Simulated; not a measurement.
# Ag4Te6Hf2Pd, a composed functional: a self-consistent calculation at fixed positions

Program: an electronic-structure code (development build), plane waves with its own PAW datasets. The cell is a crystal's, with a point defect. It was generated, and needn't be a real material.

## Input

Lengths are in Å, energies in eV and positions fractional. Keys for the starting density, mixing and convergence are left out.

```yaml
crystal:
  lattice:
    - [0.0088, 4.210845, -0.086062]
    - [10.776493, -2.083512, 0.020841]
    - [0.976354, 0.153946, -7.354827]
  atoms:
    - { symbol: Ag, position: [0.949869, 0.900194, 0.158568] }
    - { symbol: Ag, position: [0.068394, 0.102287, 0.831715] }
    - { symbol: Te, position: [0.435366, 0.8447, 0.356115] }
    - { symbol: Te, position: [0.60674, 0.172376, 0.646822] }
    - { symbol: Te, position: [0.28071, 0.493863, 0.79616] }
    - { symbol: Te, position: [0.772179, 0.495318, 0.208987] }
    - { symbol: Ag, position: [0.310652, 0.576933, 0.435563] }
    - { symbol: Ag, position: [0.712007, 0.399404, 0.589628] }
    - { symbol: Te, position: [0.922383, 0.829875, 0.817932] }
    - { symbol: Te, position: [0.080304, 0.163283, 0.187805] }
    - { symbol: Hf, position: [0.326798, 0.704114, 0.054032] }
    - { symbol: Hf, position: [0.696325, 0.28525, 0.951552] }
    - { symbol: Pd, position: [0.980931, 0.957879, 0.455123] }
kpoints:
  mp_grid: { grid: [4, 2, 3], shift: [0.0, 0.5, 0.5] }
magnetization:
  spin_polarized: false
scf:
  occupations: { method: fermi_dirac }
  lower_state_search: "off"
hamiltonian:
  pseudopotentials: { kind: paw }
  xc: { exchange: slater, correlation: pbe }
basis:
  ecutwfc: 420
```

## Result

- Free energy: -107809.2820 eV per cell, -8293.0217 eV per atom (its zero depends on the PAW datasets)
- Energy extrapolated to zero smearing: -107809.2394 eV per cell
- Valence electrons: 242
- k-points at the start of the run: 12
- Spin: not polarised

Electrons near each atom are the smooth valence density's integral over a sphere (radii in Å: Ag 1.40, Te 1.40, Hf 1.40, Pd 1.40). The spheres may overlap, only waves up to 11 Å⁻¹ are summed, and the values aren't ionic charges.

| Atom | Electrons |
|---|---|
| Ag 1 | 18.46 |
| Ag 2 | 18.24 |
| Te 3 | 14.31 |
| Te 4 | 14.36 |
| Te 5 | 14.10 |
| Te 6 | 14.07 |
| Ag 7 | 18.07 |
| Ag 8 | 18.27 |
| Te 9 | 14.10 |
| Te 10 | 14.12 |
| Hf 11 | 23.77 |
| Hf 12 | 23.88 |
| Pd 13 | 17.47 |

Long-wave Fourier components of the smooth valence density, as its integral over the cell times exp(-iG·r), in electrons:

| h k l | d, Å | Re | Im |
|---|---|---|---|
| 0 1 0 | 10.684 | 3.11 | 0.02 |
| 0 0 1 | 7.348 | 18.2 | -2.57 |
| 0 1 1 | 6.472 | 41.4 | -8.69 |
| 0 1 -1 | 5.709 | -34.3 | 3.57 |
| 0 2 0 | 5.342 | -0.70 | 9.76 |
| 0 2 1 | 4.625 | -40.8 | -17.3 |
| 1 -1 0 | 4.130 | 3.69 | 1.88 |
| 1 0 0 | 4.128 | 16.6 | 4.52 |
| 0 2 -1 | 4.070 | -49.2 | -2.24 |
| 1 0 1 | 3.705 | 0.83 | -6.91 |
| 0 0 2 | 3.674 | 5.83 | 3.98 |
| 0 1 2 | 3.627 | -21.2 | 14.0 |
| 1 -2 0 | 3.625 | 77.5 | -14.5 |
| 1 -1 1 | 3.623 | 9.30 | -1.76 |

This state isn't known to be the ground state.
